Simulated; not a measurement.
# SnF2Cl6, r2SCANh: a self-consistent calculation at fixed positions

Program: an electronic-structure code (development build), plane waves with its own PAW datasets. The cell is a known structure type with other elements put in, then strained and with its atoms displaced. It was generated, and needn't be a real material.

## Input

Lengths are in Å, energies in eV and positions fractional. Keys for the starting density, mixing and convergence are left out.

```yaml
crystal:
  lattice:
    - [0.095053, 4.728825, 4.669554]
    - [4.821426, -0.040666, 4.805272]
    - [4.724838, 4.767956, 0.055922]
  atoms:
    - { symbol: Sn, position: [0.943748, 0.012794, 0.004585] }
    - { symbol: F, position: [0.277174, 0.273812, 0.238686] }
    - { symbol: F, position: [0.771317, 0.725464, 0.756938] }
    - { symbol: Cl, position: [0.719722, 0.237158, 0.203253] }
    - { symbol: Cl, position: [0.224432, 0.797312, 0.219257] }
    - { symbol: Cl, position: [0.237726, 0.724207, 0.817206] }
    - { symbol: Cl, position: [0.718051, 0.267806, 0.7527] }
    - { symbol: Cl, position: [0.246665, 0.228272, 0.740462] }
    - { symbol: Cl, position: [0.816553, 0.781307, 0.266094] }
kpoints:
  mp_grid: { grid: [2, 2, 2], shift: [0, 0, 0] }
magnetization:
  spin_polarized: false
scf:
  occupations: { method: gaussian, width: 0.2053 }
hamiltonian:
  pseudopotentials: { kind: paw }
  xc: r2scanh
basis:
  ecutwfc: 500
```

## Result

The hybrid ran on the mesh above. Its free energy and density were then corrected to a 4×3×4 mesh, by adding the change that an r2SCAN run showed between the two meshes.

- Free energy: -14145.1904 eV per cell, -1571.6878 eV per atom (its zero depends on the PAW datasets)
- Valence electrons: 70
- k-points at the start of the run: 8
- Spin: not polarised

Electrons near each atom are the smooth valence density's integral over a sphere (radii in Å: Sn 1.40, F 0.96, Cl 1.28). The spheres may overlap, only waves up to 11 Å⁻¹ are summed, and the values aren't ionic charges.

| Atom | Electrons |
|---|---|
| Sn 1 | 13.87 |
| F 2 | 6.47 |
| F 3 | 6.47 |
| Cl 4 | 6.43 |
| Cl 5 | 6.05 |
| Cl 6 | 6.12 |
| Cl 7 | 6.17 |
| Cl 8 | 6.03 |
| Cl 9 | 6.85 |

Long-wave Fourier components of the smooth valence density, as its integral over the cell times exp(-iG·r), in electrons:

| h k l | d, Å | Re | Im |
|---|---|---|---|
| 0 1 0 | 5.572 | 11.8 | -1.29 |
| 1 1 1 | 5.509 | 21.4 | 2.09 |
| 0 0 1 | 5.421 | 16.3 | -0.37 |
| 1 0 0 | 5.362 | 11.9 | 3.39 |
| 1 0 1 | 4.768 | 6.59 | 0.90 |
| 0 1 1 | 4.723 | 8.21 | -3.67 |
| 1 1 0 | 4.706 | 8.68 | 9.33 |
| 1 2 1 | 3.403 | 14.4 | -1.65 |
| 0 1 -1 | 3.378 | 11.9 | 3.16 |
| 1 1 2 | 3.356 | 13.1 | -3.33 |
| 1 -1 0 | 3.355 | 11.9 | -2.40 |
| 2 1 1 | 3.322 | 11.9 | 4.71 |
| 1 0 -1 | 3.268 | 12.1 | 2.08 |
| 1 -1 1 | 2.894 | 4.59 | 2.26 |

This state isn't known to be the ground state.
